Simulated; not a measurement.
# Ga4Cl4Te4, PBE: a self-consistent calculation at fixed positions

Program: an electronic-structure code (development build), plane waves with its own PAW datasets. The cell is disordered. It was generated, and needn't be a real material.

## Input

Lengths are in Å, energies in eV and positions fractional. Keys for the starting density, mixing and convergence are left out.

```yaml
crystal:
  lattice:
    - [6.745726, -0.33411, 0.059311]
    - [-0.075004, 7.717177, 0.51448]
    - [-0.620633, 0.929081, 7.191944]
  atoms:
    - { symbol: Ga, position: [0.612216, 0.687628, 0.767827] }
    - { symbol: Ga, position: [0.559955, 0.375438, 0.110994] }
    - { symbol: Ga, position: [0.989747, 0.500849, 0.960449] }
    - { symbol: Ga, position: [0.427019, 0.004748, 0.014384] }
    - { symbol: Cl, position: [0.223643, 0.29863, 0.756841] }
    - { symbol: Cl, position: [0.518713, 0.435971, 0.507951] }
    - { symbol: Cl, position: [0.305389, 0.649071, 0.210777] }
    - { symbol: Cl, position: [0.187333, 0.682288, 0.620489] }
    - { symbol: Te, position: [0.945569, 0.434366, 0.400482] }
    - { symbol: Te, position: [0.928047, 0.880091, 0.107933] }
    - { symbol: Te, position: [0.919185, 0.014249, 0.629927] }
    - { symbol: Te, position: [0.408419, 0.043806, 0.531966] }
kpoints:
  mp_grid: { grid: [3, 3, 3], shift: [0.5, 0.5, 0.5] }
magnetization:
  spin_polarized: false
scf:
  occupations: { method: fermi_dirac }
  lower_state_search: "off"
hamiltonian:
  pseudopotentials: { kind: paw }
  xc: pbe
basis:
  ecutwfc: 420
```

## Result

- Free energy: -47368.7329 eV per cell, -3947.3944 eV per atom (its zero depends on the PAW datasets)
- Energy extrapolated to zero smearing: -47368.5808 eV per cell
- Valence electrons: 144
- k-points at the start of the run: 14
- Spin: not polarised

Electrons near each atom are the smooth valence density's integral over a sphere (radii in Å: Ga 1.40, Cl 1.28, Te 1.40). The spheres may overlap, only waves up to 11 Å⁻¹ are summed, and the values aren't ionic charges.

| Atom | Electrons |
|---|---|
| Ga 1 | 11.53 |
| Ga 2 | 11.51 |
| Ga 3 | 11.53 |
| Ga 4 | 11.48 |
| Cl 5 | 6.14 |
| Cl 6 | 6.10 |
| Cl 7 | 6.13 |
| Cl 8 | 6.11 |
| Te 9 | 13.82 |
| Te 10 | 13.86 |
| Te 11 | 13.81 |
| Te 12 | 13.82 |

Long-wave Fourier components of the smooth valence density, as its integral over the cell times exp(-iG·r), in electrons:

| h k l | d, Å | Re | Im |
|---|---|---|---|
| 0 1 0 | 7.581 | -1.50 | 3.62 |
| 0 0 1 | 7.121 | 0.75 | 6.73 |
| 1 0 0 | 6.725 | 2.92 | 0.86 |
| 0 1 1 | 5.766 | -9.23 | 20.1 |
| 1 -1 0 | 5.143 | -3.75 | -11.9 |
| 1 0 -1 | 5.078 | -4.05 | 7.37 |
| 1 1 0 | 4.926 | -10.7 | 1.07 |
| 0 1 -1 | 4.758 | 0.55 | -0.04 |
| 1 0 1 | 4.720 | -0.78 | 2.08 |
| 1 -1 -1 | 4.591 | 18.0 | -23.0 |
| 1 1 1 | 4.191 | 4.72 | -1.29 |
| 1 1 -1 | 3.924 | -14.4 | 18.1 |
| 1 -1 1 | 3.845 | -10.9 | 5.25 |
| 0 2 0 | 3.790 | 36.6 | 11.7 |

This state isn't known to be the ground state.
